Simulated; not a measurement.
# Tm3SiMn3Ga2, PBE: a self-consistent calculation at fixed positions

Program: an electronic-structure code (development build), plane waves with its own PAW datasets. The cell matches entry 1532930 of the Crystallography Open Database, at 0.991 times its volume per atom.

## Input

Lengths are in Å, energies in eV and positions fractional. Keys for the starting density, mixing and convergence are left out.

```yaml
crystal:
  lattice:
    - [3.427026, 5.935779, 0.0]
    - [-3.427026, 5.935779, 0.0]
    - [0.0, 0.0, 4.176237]
  atoms:
    - { symbol: Tm, position: [0.568, 0.432, 0.5] }
    - { symbol: Tm, position: [0.432, 0.0, 0.5] }
    - { symbol: Tm, position: [0.0, 0.568, 0.5] }
    - { symbol: Si, position: [0.0, 0.0, 0.5] }
    - { symbol: Mn, position: [0.242, 0.758, 0.0] }
    - { symbol: Mn, position: [0.758, 0.0, 0.0] }
    - { symbol: Mn, position: [0.0, 0.242, 0.0] }
    - { symbol: Ga, position: [0.3333, 0.3334, 0.0] }
    - { symbol: Ga, position: [0.6667, 0.6666, 0.0] }
kpoints:
  mp_grid: { grid: [3, 3, 4], shift: [0.0, 0.0, 0.5] }
magnetization:
  spin_polarized: false
scf:
  occupations: { method: gaussian, width: 0.2257 }
  lower_state_search: "off"
hamiltonian:
  pseudopotentials: { kind: paw }
  xc: pbe
basis:
  ecutwfc: 420
```

## Result

- Free energy: -58631.9718 eV per cell, -6514.6635 eV per atom (its zero depends on the PAW datasets)
- Energy extrapolated to zero smearing: -58631.4255 eV per cell
- Valence electrons: 144
- k-points at the start of the run: 8
- Spin: not polarised

Electrons near each atom are the smooth valence density's integral over a sphere (radii in Å: Tm 1.40, Si 1.40, Mn 1.40, Ga 1.40). The spheres may overlap, only waves up to 11 Å⁻¹ are summed, and the values aren't ionic charges.

| Atom | Electrons |
|---|---|
| Tm 1 | 20.90 |
| Tm 2 | 20.90 |
| Tm 3 | 20.90 |
| Si 4 | 3.25 |
| Mn 5 | 14.33 |
| Mn 6 | 14.33 |
| Mn 7 | 14.33 |
| Ga 8 | 12.24 |
| Ga 9 | 12.24 |

Long-wave Fourier components of the smooth valence density, as its integral over the cell times exp(-iG·r), in electrons:

| h k l | d, Å | Re | Im |
|---|---|---|---|
| 0 1 0 | 5.936 | -10.7 | 0.00 |
| 1 0 0 | 5.936 | -10.6 | 0.00 |
| 1 1 0 | 5.936 | -10.6 | 0.00 |
| 0 0 1 | 4.176 | 0.65 | 0.00 |
| 1 2 0 | 3.427 | -8.77 | -5.50 |
| 1 -1 0 | 3.427 | -8.77 | -5.50 |
| 2 1 0 | 3.427 | -8.77 | 5.50 |
| 0 1 1 | 3.416 | 14.9 | 0.00 |
| 0 1 -1 | 3.416 | 14.9 | 0.00 |
| 1 0 1 | 3.416 | 14.9 | 0.00 |
| 1 0 -1 | 3.416 | 14.9 | 0.00 |
| 1 1 1 | 3.416 | 14.9 | 0.00 |
| 1 1 -1 | 3.416 | 14.9 | 0.00 |
| 0 2 0 | 2.968 | 18.0 | 0.00 |

This state isn't known to be the ground state.
